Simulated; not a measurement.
# Rb2InNaF6, PBE: a self-consistent calculation at fixed positions

Program: an electronic-structure code (development build), plane waves with its own PAW datasets. The cell is a known structure type with other elements put in, at an estimated volume. It was generated, and needn't be a real material.

## Input

Lengths are in Å, energies in eV and positions fractional. Keys for the starting density, mixing and convergence are left out.

```yaml
crystal:
  lattice:
    - [0.0, 4.511577, 4.511577]
    - [4.511577, 0.0, 4.511577]
    - [4.511577, 4.511577, 0.0]
  atoms:
    - { symbol: Rb, position: [0.25, 0.25, 0.25] }
    - { symbol: Rb, position: [0.75, 0.75, 0.75] }
    - { symbol: In, position: [0.0, 0.0, 0.0] }
    - { symbol: Na, position: [0.5, 0.5, 0.5] }
    - { symbol: F, position: [0.771, 0.229, 0.229] }
    - { symbol: F, position: [0.229, 0.771, 0.229] }
    - { symbol: F, position: [0.229, 0.771, 0.771] }
    - { symbol: F, position: [0.771, 0.229, 0.771] }
    - { symbol: F, position: [0.229, 0.229, 0.771] }
    - { symbol: F, position: [0.771, 0.771, 0.229] }
kpoints:
  mp_grid: { grid: [4, 4, 4], shift: [0.0, 0.0, 0.0] }
magnetization:
  spin_polarized: false
scf:
  occupations: { method: fermi_dirac }
  lower_state_search: "off"
hamiltonian:
  pseudopotentials: { kind: paw }
  xc: pbe
basis:
  ecutwfc: 420
```

## Result

- Free energy: -18479.6881 eV per cell, -1847.9688 eV per atom (its zero depends on the PAW datasets)
- Energy extrapolated to zero smearing: -18479.6881 eV per cell
- Valence electrons: 82
- k-points at the start of the run: 8
- Spin: not polarised

Electrons near each atom are the smooth valence density's integral over a sphere (radii in Å: Rb 1.40, In 1.40, Na 1.40, F 0.96). The spheres may overlap, only waves up to 11 Å⁻¹ are summed, and the values aren't ionic charges.

| Atom | Electrons |
|---|---|
| Rb 1 | 7.44 |
| Rb 2 | 7.44 |
| In 3 | 11.80 |
| Na 4 | 8.23 |
| F 5 | 6.70 |
| F 6 | 6.70 |
| F 7 | 6.70 |
| F 8 | 6.70 |
| F 9 | 6.70 |
| F 10 | 6.70 |

Long-wave Fourier components of the smooth valence density, as its integral over the cell times exp(-iG·r), in electrons:

| h k l | d, Å | Re | Im |
|---|---|---|---|
| 0 1 0 | 5.210 | 7.66 | 0.00 |
| 1 0 0 | 5.210 | 7.66 | 0.00 |
| 1 1 1 | 5.210 | 7.66 | 0.00 |
| 0 0 1 | 5.210 | 7.66 | 0.00 |
| 0 1 1 | 4.512 | 18.3 | 0.00 |
| 1 0 1 | 4.512 | 18.3 | 0.00 |
| 1 1 0 | 4.512 | 18.3 | 0.00 |
| 1 -1 0 | 3.190 | 13.0 | 0.00 |
| 1 2 1 | 3.190 | 13.0 | 0.00 |
| 2 1 1 | 3.190 | 13.0 | 0.00 |
| 0 1 -1 | 3.190 | 13.0 | 0.00 |
| 1 0 -1 | 3.190 | 13.0 | 0.00 |
| 1 1 2 | 3.190 | 13.0 | 0.00 |
| 0 1 2 | 2.721 | -0.77 | 0.00 |

This state isn't known to be the ground state.
